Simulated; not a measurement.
# Rb3La2S7, r2SCAN: a self-consistent calculation at fixed positions

Program: an electronic-structure code (development build), plane waves with its own PAW datasets. The cell is a known structure type with other elements put in, then strained and with its atoms displaced. It was generated, and needn't be a real material.

## Input

Lengths are in Å, energies in eV and positions fractional. Keys for the starting density, mixing and convergence are left out.

```yaml
crystal:
  lattice:
    - [0.004168, 5.276851, -0.026024]
    - [5.300017, 0.004168, 0.036028]
    - [2.560182, 2.7069, -13.109946]
  atoms:
    - { symbol: Rb, position: [0.992461, 0.016564, 0.003422] }
    - { symbol: Rb, position: [0.195803, 0.193932, 0.634888] }
    - { symbol: Rb, position: [0.803074, 0.829261, 0.356317] }
    - { symbol: La, position: [0.388192, 0.413998, 0.195499] }
    - { symbol: La, position: [0.604811, 0.627215, 0.802725] }
    - { symbol: S, position: [0.906436, 0.399051, 0.177002] }
    - { symbol: S, position: [0.417894, 0.917538, 0.187296] }
    - { symbol: S, position: [0.096703, 0.572649, 0.806374] }
    - { symbol: S, position: [0.599689, 0.098239, 0.811524] }
    - { symbol: S, position: [0.311263, 0.291216, 0.387492] }
    - { symbol: S, position: [0.693797, 0.693316, 0.597674] }
    - { symbol: S, position: [0.502088, 0.507074, 0.00216] }
kpoints:
  mp_grid: { grid: [4, 4, 2], shift: [0.5, 0.0, 0.5] }
magnetization:
  spin_polarized: false
scf:
  occupations: { method: fermi_dirac }
  lower_state_search: "off"
hamiltonian:
  pseudopotentials: { kind: paw }
  xc: r2scan
basis:
  ecutwfc: 500
```

## Result

- Free energy: -28715.4503 eV per cell, -2392.9542 eV per atom (its zero depends on the PAW datasets)
- Energy extrapolated to zero smearing: -28715.1888 eV per cell
- Valence electrons: 91
- k-points at the start of the run: 16
- Spin: not polarised

Electrons near each atom are the smooth valence density's integral over a sphere (radii in Å: Rb 1.40, La 1.40, S 1.32). The spheres may overlap, only waves up to 11 Å⁻¹ are summed, and the values aren't ionic charges.

| Atom | Electrons |
|---|---|
| Rb 1 | 7.45 |
| Rb 2 | 7.46 |
| Rb 3 | 7.46 |
| La 4 | 8.53 |
| La 5 | 8.46 |
| S 6 | 5.31 |
| S 7 | 5.28 |
| S 8 | 5.30 |
| S 9 | 5.30 |
| S 10 | 5.18 |
| S 11 | 5.12 |
| S 12 | 5.27 |

Long-wave Fourier components of the smooth valence density, as its integral over the cell times exp(-iG·r), in electrons:

| h k l | d, Å | Re | Im |
|---|---|---|---|
| 0 0 1 | 13.114 | 10.0 | -0.70 |
| 0 0 2 | 6.557 | -15.3 | -1.32 |
| 0 1 0 | 5.209 | -7.09 | -0.60 |
| 1 0 1 | 5.183 | -6.31 | 0.79 |
| 0 1 1 | 5.181 | -7.89 | -0.99 |
| 1 0 0 | 5.163 | -8.63 | 0.56 |
| 0 1 -1 | 4.560 | 1.26 | 0.34 |
| 1 0 2 | 4.538 | 0.17 | -0.06 |
| 0 1 2 | 4.504 | 0.04 | 0.74 |
| 1 0 -1 | 4.498 | 2.16 | 0.28 |
| 0 0 3 | 4.371 | -2.58 | -0.72 |
| 0 1 -2 | 3.754 | 14.0 | -2.31 |
| 1 1 1 | 3.742 | 23.0 | -1.89 |
| 1 0 3 | 3.739 | 13.5 | -1.03 |

This state isn't known to be the ground state.
